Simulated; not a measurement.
# Cu4Al4S8, a composed functional +U: a self-consistent calculation at fixed positions

Program: an electronic-structure code (development build), plane waves with its own PAW datasets. The cell is strained, with displaced atoms. It was generated, and needn't be a real material.

## Input

Lengths are in Å, energies in eV and positions fractional. Keys for the starting density, mixing and convergence are left out.

```yaml
crystal:
  lattice:
    - [-2.66039, 8.105951, 5.278409]
    - [5.376923, 0.011703, 0.010741]
    - [2.683797, 2.694474, -5.25495]
  atoms:
    - { symbol: Cu, position: [0.996121, 0.99905, 0.97457], spin: 1.0 }
    - { symbol: Cu, position: [0.486077, 0.016556, 0.495852], spin: 1.0 }
    - { symbol: Cu, position: [0.373091, 0.257696, 0.860918], spin: 1.0 }
    - { symbol: Cu, position: [0.8839, 0.237762, 0.374329], spin: 1.0 }
    - { symbol: Al, position: [0.249569, 0.500289, 0.259267] }
    - { symbol: Al, position: [0.756973, 0.507589, 0.752199] }
    - { symbol: Al, position: [0.146649, 0.762753, 0.63405] }
    - { symbol: Al, position: [0.638155, 0.74401, 0.127906] }
    - { symbol: S, position: [0.196578, 0.419084, 0.927446] }
    - { symbol: S, position: [0.68287, 0.415669, 0.422926] }
    - { symbol: S, position: [0.295621, 0.119346, 0.54734] }
    - { symbol: S, position: [0.792714, 0.128751, 0.051349] }
    - { symbol: S, position: [0.434998, 0.855577, 0.189633] }
    - { symbol: S, position: [0.930497, 0.846403, 0.691651] }
    - { symbol: S, position: [0.075989, 0.619986, 0.322324] }
    - { symbol: S, position: [0.574823, 0.615729, 0.820996] }
kpoints:
  mp_grid: { grid: [2, 4, 3], shift: [0.5, 0.5, 0.5] }
magnetization:
  spin_polarized: true
scf:
  occupations: { method: fermi_dirac }
hamiltonian:
  pseudopotentials: { kind: paw }
  xc:
    exchange: { pbe: { weight: 1.0, kappa: 1.218, mu: 0.2257 } }
    correlation: { pbe: { weight: 1.0, beta: 0.0478 } }
  hubbard:
    sites: [{ species: Cu, l: d, u_eff: 1.49 }]
    projectors: all-electron-ortho-atomic
basis:
  ecutwfc: 420
```

## Result

- Free energy: -35991.3884 eV per cell, -2249.4618 eV per atom (its zero depends on the PAW datasets)
- Energy extrapolated to zero smearing: -35991.3884 eV per cell
- Valence electrons: 136
- k-points at the start of the run: 12
- Spin: collinear, with every site's spin moment under 0.01 μB

Electrons near each atom are the smooth valence density's integral over a sphere (radii in Å: Cu 1.40, Al 1.40, S 1.32). The spheres may overlap, only waves up to 11 Å⁻¹ are summed, and the values aren't ionic charges.

| Atom | Electrons |
|---|---|
| Cu 1 | 18.48 |
| Cu 2 | 18.54 |
| Cu 3 | 18.58 |
| Cu 4 | 18.53 |
| Al 5 | 2.61 |
| Al 6 | 2.68 |
| Al 7 | 2.70 |
| Al 8 | 2.68 |
| S 9 | 5.58 |
| S 10 | 5.59 |
| S 11 | 5.72 |
| S 12 | 5.60 |
| S 13 | 5.49 |
| S 14 | 5.60 |
| S 15 | 5.53 |
| S 16 | 5.53 |

Long-wave Fourier components of the smooth valence density, as the integral over the cell of the density times exp(-iG·r), in electrons:

| h k l | d, Å | Re | Im |
|---|---|---|---|
| 1 0 0 | 9.628 | 0.29 | -2.17 |
| 0 0 1 | 5.875 | -1.26 | 3.15 |
| 1 0 -1 | 5.266 | -0.58 | 1.36 |
| 2 0 0 | 4.814 | 28.6 | 32.8 |
| 1 0 1 | 4.797 | 29.9 | -23.3 |
| 0 1 0 | 4.797 | 28.7 | -29.9 |
| 1 -1 -1 | 4.781 | 25.5 | -29.5 |
| 0 1 1 | 4.694 | -1.26 | 3.35 |
| 1 -1 0 | 4.686 | 2.66 | -1.12 |
| 1 1 0 | 3.985 | 0.83 | 1.52 |
| 2 -1 -1 | 3.962 | -1.69 | -8.54 |
| 2 0 -1 | 3.931 | -0.20 | -3.07 |
| 1 1 1 | 3.818 | -0.15 | 3.20 |
| 2 -1 0 | 3.802 | -0.17 | 8.31 |

This state isn't known to be the ground state.
